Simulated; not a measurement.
# BYbRh3, r2SCAN: a self-consistent calculation at fixed positions

Program: an electronic-structure code (development build), plane waves with its own PAW datasets. The cell is strained, with displaced atoms. It was generated, and needn't be a real material.

## Input

Lengths are in Å, energies in eV and positions fractional. Keys for the starting density, mixing and convergence are left out.

```yaml
crystal:
  lattice:
    - [4.100107, 0.012557, 0.143958]
    - [0.012557, 4.058445, 0.146137]
    - [0.143958, 0.146137, 4.229024]
  atoms:
    - { symbol: B, position: [0.497886, 0.515454, 0.514303] }
    - { symbol: Yb, position: [0.975238, 0.989498, 0.969145] }
    - { symbol: Rh, position: [0.968588, 0.516957, 0.493609] }
    - { symbol: Rh, position: [0.499535, 0.001395, 0.516635] }
    - { symbol: Rh, position: [0.514956, 0.49056, 0.032865] }
kpoints:
  mp_grid: { grid: [5, 5, 4], shift: [0.0, 0.5, 0.0] }
magnetization:
  spin_polarized: false
scf:
  occupations: { method: fermi_dirac }
  lower_state_search: standard
hamiltonian:
  pseudopotentials: { kind: paw }
  xc: r2scan
basis:
  ecutwfc: 500
```

## Result

- Free energy: -33210.9461 eV per cell, -6642.1892 eV per atom (its zero depends on the PAW datasets)
- Energy extrapolated to zero smearing: -33210.7961 eV per cell
- Valence electrons: 78
- k-points at the start of the run: 51
- Spin: not polarised

Electrons near each atom are the smooth valence density's integral over a sphere (radii in Å: B 1.15, Yb 1.40, Rh 1.40). The spheres may overlap, only waves up to 11 Å⁻¹ are summed, and the values aren't ionic charges.

| Atom | Electrons |
|---|---|
| B 1 | 3.66 |
| Yb 2 | 22.23 |
| Rh 3 | 16.65 |
| Rh 4 | 16.66 |
| Rh 5 | 16.56 |

Long-wave Fourier components of the smooth valence density, as the integral over the cell of the density times exp(-iG·r), in electrons:

| h k l | d, Å | Re | Im |
|---|---|---|---|
| 0 0 1 | 4.213 | 3.46 | 2.03 |
| 1 0 0 | 4.093 | 3.61 | 6.75 |
| 0 1 0 | 4.051 | 4.11 | 1.96 |
| 1 0 1 | 3.042 | 6.80 | 5.13 |
| 0 1 1 | 3.028 | 6.63 | 6.09 |
| 1 1 0 | 2.883 | 6.55 | 2.13 |
| 1 -1 0 | 2.876 | 7.18 | -3.24 |
| 1 0 -1 | 2.840 | 6.96 | -2.17 |
| 0 1 -1 | 2.823 | 6.98 | -7.19 |
| 1 1 1 | 2.497 | 38.7 | 4.07 |
| 1 -1 -1 | 2.377 | 38.0 | 2.06 |
| 1 -1 1 | 2.373 | 36.7 | 2.94 |
| 1 1 -1 | 2.277 | 36.5 | 3.00 |
| 0 0 2 | 2.107 | 32.9 | 0.77 |

This state isn't known to be the ground state.
